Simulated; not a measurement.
# PbGeSe4Li2, RPBE with spin-orbit coupling: a self-consistent calculation at fixed positions

Program: an electronic-structure code (development build), plane waves with its own PAW datasets. The cell is a known structure type with other elements put in, then strained and with its atoms displaced. It was generated, and needn't be a real material.

## Input

Lengths are in Å, energies in eV and positions fractional. Keys for the starting density, mixing and convergence are left out.

```yaml
crystal:
  lattice:
    - [-3.249845, 3.315636, 3.908847]
    - [3.312507, -3.287853, 3.938162]
    - [3.233852, 3.27186, -3.885496]
  atoms:
    - { symbol: Pb, position: [0.993306, 0.996457, 0.991073] }
    - { symbol: Ge, position: [0.488783, 0.490572, 0.997342] }
    - { symbol: Se, position: [0.477397, 0.465154, 0.610107] }
    - { symbol: Se, position: [0.513994, 0.148835, 0.987404] }
    - { symbol: Se, position: [0.866044, 0.86053, 0.387247] }
    - { symbol: Se, position: [0.155846, 0.549035, 0.019499] }
    - { symbol: Li, position: [0.764862, 0.276757, 0.50948] }
    - { symbol: Li, position: [0.254584, 0.716813, 0.491953] }
kpoints:
  mp_grid: { grid: [4, 4, 4], shift: [0.5, 0.0, 0.0] }
magnetization:
  noncollinear: true
  spin_orbit: true
scf:
  occupations: { method: gaussian, width: 0.0206 }
hamiltonian:
  pseudopotentials: { kind: paw_fr }
  xc: rpbe
basis:
  ecutwfc: 420
```

## Result

- Free energy: -38576.8525 eV per cell, -4822.1066 eV per atom (its zero depends on the PAW datasets)
- Energy extrapolated to zero smearing: -38576.8525 eV per cell
- Valence electrons: 98
- k-points at the start of the run: 32
- Spin: spinor wavefunctions, with every site's spin moment under 0.01 μB

Electrons near each atom are the smooth valence density's integral over a sphere (radii in Å: Pb 1.40, Ge 1.40, Se 1.40, Li 1.40). The spheres may overlap, only waves up to 11 Å⁻¹ are summed, and the values aren't ionic charges.

| Atom | Electrons |
|---|---|
| Pb 1 | 11.88 |
| Ge 2 | 13.85 |
| Se 3 | 15.25 |
| Se 4 | 15.36 |
| Se 5 | 15.16 |
| Se 6 | 15.31 |
| Li 7 | 2.88 |
| Li 8 | 3.02 |

Long-wave Fourier components of the smooth valence density, as its integral over the cell times exp(-iG·r), in electrons:

| h k l | d, Å | Re | Im |
|---|---|---|---|
| 0 1 0 | 5.066 | -11.6 | 0.22 |
| 1 0 0 | 5.063 | -11.5 | -2.30 |
| 0 1 -1 | 5.027 | -11.9 | -1.43 |
| 1 0 -1 | 4.987 | -9.91 | -0.53 |
| 1 -1 0 | 4.655 | 24.9 | -2.52 |
| 0 0 1 | 4.632 | 23.5 | 0.03 |
| 1 1 -1 | 3.923 | -7.75 | 2.64 |
| 1 -1 1 | 3.294 | -10.4 | 0.41 |
| 1 -1 -1 | 3.273 | -14.1 | -1.50 |
| 1 1 0 | 3.018 | 20.6 | 36.3 |
| 0 2 -1 | 3.009 | 16.0 | -33.8 |
| 2 0 -1 | 2.990 | 16.2 | -30.5 |
| 1 1 -2 | 2.970 | 19.5 | 33.9 |
| 1 0 1 | 2.762 | 0.30 | -25.0 |

This state isn't known to be the ground state.
